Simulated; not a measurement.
# H3CaNi, PBE: a self-consistent calculation at fixed positions

Program: an electronic-structure code (development build), plane waves with its own PAW datasets. The cell is strained, with displaced atoms. It was generated, and needn't be a real material.

## Input

Lengths are in Å, energies in eV and positions fractional. Keys for the starting density, mixing and convergence are left out.

```yaml
crystal:
  lattice:
    - [3.5048, -0.027959, -0.038671]
    - [-0.027959, 3.419354, -0.011928]
    - [-0.038671, -0.011928, 3.545131]
  atoms:
    - { symbol: H, position: [0.519051, 0.977971, 0.971466] }
    - { symbol: H, position: [0.055725, 0.513766, 0.004603] }
    - { symbol: H, position: [0.962884, 0.939074, 0.504076] }
    - { symbol: Ca, position: [0.580349, 0.522826, 0.536443] }
    - { symbol: Ni, position: [0.006159, 0.999634, 0.009875] }
kpoints:
  mp_grid: { grid: [5, 5, 5], shift: [0.5, 0.0, 0.0] }
magnetization:
  spin_polarized: false
scf:
  occupations: { method: cold, width: 0.2539 }
  lower_state_search: "off"
hamiltonian:
  pseudopotentials: { kind: paw }
  xc: pbe
basis:
  ecutwfc: 420
```

## Result

- Free energy: -7705.9266 eV per cell, -1541.1853 eV per atom (its zero depends on the PAW datasets)
- Energy extrapolated to zero smearing: -7705.9213 eV per cell
- Valence electrons: 31
- k-points at the start of the run: 63
- Spin: not polarised

Electrons near each atom are the smooth valence density's integral over a sphere (radii in Å: H 0.66, Ca 1.40, Ni 1.38). The spheres may overlap, only waves up to 11 Å⁻¹ are summed, and the values aren't ionic charges.

| Atom | Electrons |
|---|---|
| H 1 | 0.69 |
| H 2 | 0.70 |
| H 3 | 0.70 |
| Ca 4 | 8.70 |
| Ni 5 | 18.03 |

Long-wave Fourier components of the smooth valence density, as its integral over the cell times exp(-iG·r), in electrons:

| h k l | d, Å | Re | Im |
|---|---|---|---|
| 0 0 1 | 3.544 | 9.13 | 0.70 |
| 1 0 0 | 3.504 | 9.72 | 2.58 |
| 0 1 0 | 3.419 | 8.99 | 1.40 |
| 1 0 -1 | 2.520 | 16.4 | -1.17 |
| 0 1 -1 | 2.470 | 16.3 | 0.96 |
| 1 -1 0 | 2.467 | 16.1 | -1.94 |
| 1 0 1 | 2.465 | 15.0 | -4.72 |
| 0 1 1 | 2.452 | 15.9 | -2.36 |
| 1 1 0 | 2.427 | 15.1 | -2.61 |
| 1 -1 -1 | 2.035 | 5.60 | 1.07 |
| 1 1 -1 | 2.022 | 5.96 | 1.74 |
| 1 -1 1 | 2.015 | 6.09 | 1.19 |
| 1 1 1 | 1.984 | 6.84 | 1.58 |
| 0 0 2 | 1.772 | 13.0 | -2.35 |

This state isn't known to be the ground state.
